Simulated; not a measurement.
# Na2MgC2O6, r2SCAN: a self-consistent calculation at fixed positions

Program: an electronic-structure code (development build), plane waves with its own PAW datasets. The cell is a slab in vacuum. It was generated, and needn't be a real material.

## Input

Lengths are in Å, energies in eV and positions fractional. Keys for the starting density, mixing and convergence are left out.

```yaml
crystal:
  lattice:
    - [4.834463, 0.0, 0.0]
    - [-2.409264, 5.527232, 0.0]
    - [0.0, 0.0, 12.615171]
  atoms:
    - { symbol: Na, position: [0.498419, 0.458962, 0.229796] }
    - { symbol: Na, position: [0.935905, 0.342362, 0.091423] }
    - { symbol: Mg, position: [0.201789, 0.910206, 0.161648] }
    - { symbol: C, position: [0.631003, 0.736602, 0.019941] }
    - { symbol: C, position: [0.785517, 0.063214, 0.291089] }
    - { symbol: O, position: [0.426097, 0.723659, 0.090555] }
    - { symbol: O, position: [0.887854, 0.742991, 0.058332] }
    - { symbol: O, position: [0.008876, 0.632215, 0.259639] }
    - { symbol: O, position: [0.980774, 0.062152, 0.226402] }
    - { symbol: O, position: [0.53478, 0.086148, 0.260769] }
    - { symbol: O, position: [0.422478, 0.183203, 0.058599] }
kpoints:
  mp_grid: { grid: [4, 3, 1], shift: [0.5, 0.0, 0.0] }
magnetization:
  spin_polarized: false
scf:
  occupations: { method: fermi_dirac, width: 0.0324 }
  lower_state_search: "off"
hamiltonian:
  pseudopotentials: { kind: paw }
  xc: r2scan
basis:
  ecutwfc: 500
```

## Result

- Free energy: -8811.3975 eV per cell, -801.0361 eV per atom (its zero depends on the PAW datasets)
- Energy extrapolated to zero smearing: -8811.3910 eV per cell
- Valence electrons: 72
- k-points at the start of the run: 6
- Spin: not polarised

Electrons near each atom are the smooth valence density's integral over a sphere (radii in Å: Na 1.40, Mg 1.40, C 1.06, O 0.95). The spheres may overlap, only waves up to 11 Å⁻¹ are summed, and the values aren't ionic charges.

| Atom | Electrons |
|---|---|
| Na 1 | 8.30 |
| Na 2 | 8.27 |
| Mg 3 | 10.30 |
| C 4 | 4.69 |
| C 5 | 4.90 |
| O 6 | 5.87 |
| O 7 | 5.85 |
| O 8 | 5.47 |
| O 9 | 6.00 |
| O 10 | 5.83 |
| O 11 | 5.45 |

Long-wave Fourier components of the smooth valence density, as its integral over the cell times exp(-iG·r), in electrons:

| h k l | d, Å | Re | Im |
|---|---|---|---|
| 0 0 1 | 12.615 | 32.5 | -50.9 |
| 0 0 2 | 6.308 | -14.0 | -29.5 |
| 0 1 0 | 5.527 | 5.13 | 3.01 |
| 0 1 1 | 5.063 | -0.04 | -0.60 |
| 0 1 -1 | 5.063 | 0.18 | 9.43 |
| 1 0 0 | 4.432 | 0.55 | -0.15 |
| 1 -1 0 | 4.427 | -1.69 | -8.70 |
| 0 0 3 | 4.205 | -3.62 | 0.20 |
| 1 0 1 | 4.181 | -1.57 | -2.85 |
| 1 0 -1 | 4.181 | 1.84 | -0.10 |
| 1 -1 1 | 4.177 | -6.91 | -1.80 |
| 1 -1 -1 | 4.177 | 7.17 | -5.88 |
| 0 1 2 | 4.157 | -1.42 | 3.01 |
| 0 1 -2 | 4.157 | -7.28 | 4.83 |

This state isn't known to be the ground state.
